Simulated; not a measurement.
# HgLa, a composed functional: a self-consistent calculation at fixed positions

Program: an electronic-structure code (development build), plane waves with its own PAW datasets. The cell is a known structure type with other elements put in, at an estimated volume. It was generated, and needn't be a real material.

## Input

Lengths are in Å, energies in eV and positions fractional. Keys for the starting density, mixing and convergence are left out.

```yaml
crystal:
  lattice:
    - [3.810353, 0.0, 0.0]
    - [0.0, 3.810353, 0.0]
    - [0.0, 0.0, 3.810353]
  atoms:
    - { symbol: Hg, position: [0.0, 0.0, 0.0] }
    - { symbol: La, position: [0.5, 0.5, 0.5] }
kpoints:
  mp_grid: { grid: [3, 3, 3], shift: [0, 0, 0] }
magnetization:
  spin_polarized: false
scf:
  occupations: { method: fermi_dirac }
hamiltonian:
  pseudopotentials: { kind: paw }
  xc: { preset: r2scan0, exx: 0.106 }
basis:
  ecutwfc: 500
```

## Result

The hybrid ran on the mesh above. Its free energy and density were then corrected to a 5×5×5 mesh, by adding the change that an r2SCAN run showed between the two meshes.

- Free energy: -20092.4134 eV per cell, -10046.2067 eV per atom (its zero depends on the PAW datasets)
- Valence electrons: 31
- k-points at the start of the run: 4
- Spin: not polarised

Electrons near each atom are the smooth valence density's integral over a sphere (radii in Å: Hg 1.40, La 1.40). The spheres may overlap, only waves up to 11 Å⁻¹ are summed, and the values aren't ionic charges.

| Atom | Electrons |
|---|---|
| Hg 1 | 18.73 |
| La 2 | 8.20 |

Long-wave Fourier components of the smooth valence density, as its integral over the cell times exp(-iG·r), in electrons:

| h k l | d, Å | Re | Im |
|---|---|---|---|
| 0 0 1 | 3.810 | 9.26 | 0.00 |
| 0 1 0 | 3.810 | 9.26 | 0.00 |
| 1 0 0 | 3.810 | 9.26 | 0.00 |
| 0 1 1 | 2.694 | 14.5 | 0.00 |
| 0 1 -1 | 2.694 | 14.5 | 0.00 |
| 1 0 1 | 2.694 | 14.5 | 0.00 |
| 1 0 -1 | 2.694 | 14.5 | 0.00 |
| 1 1 0 | 2.694 | 14.5 | 0.00 |
| 1 -1 0 | 2.694 | 14.5 | 0.00 |
| 1 1 1 | 2.200 | 6.81 | 0.00 |
| 1 1 -1 | 2.200 | 6.81 | 0.00 |
| 1 -1 1 | 2.200 | 6.81 | 0.00 |
| 1 -1 -1 | 2.200 | 6.81 | 0.00 |
| 0 0 2 | 1.905 | 8.24 | 0.00 |

This state isn't known to be the ground state.
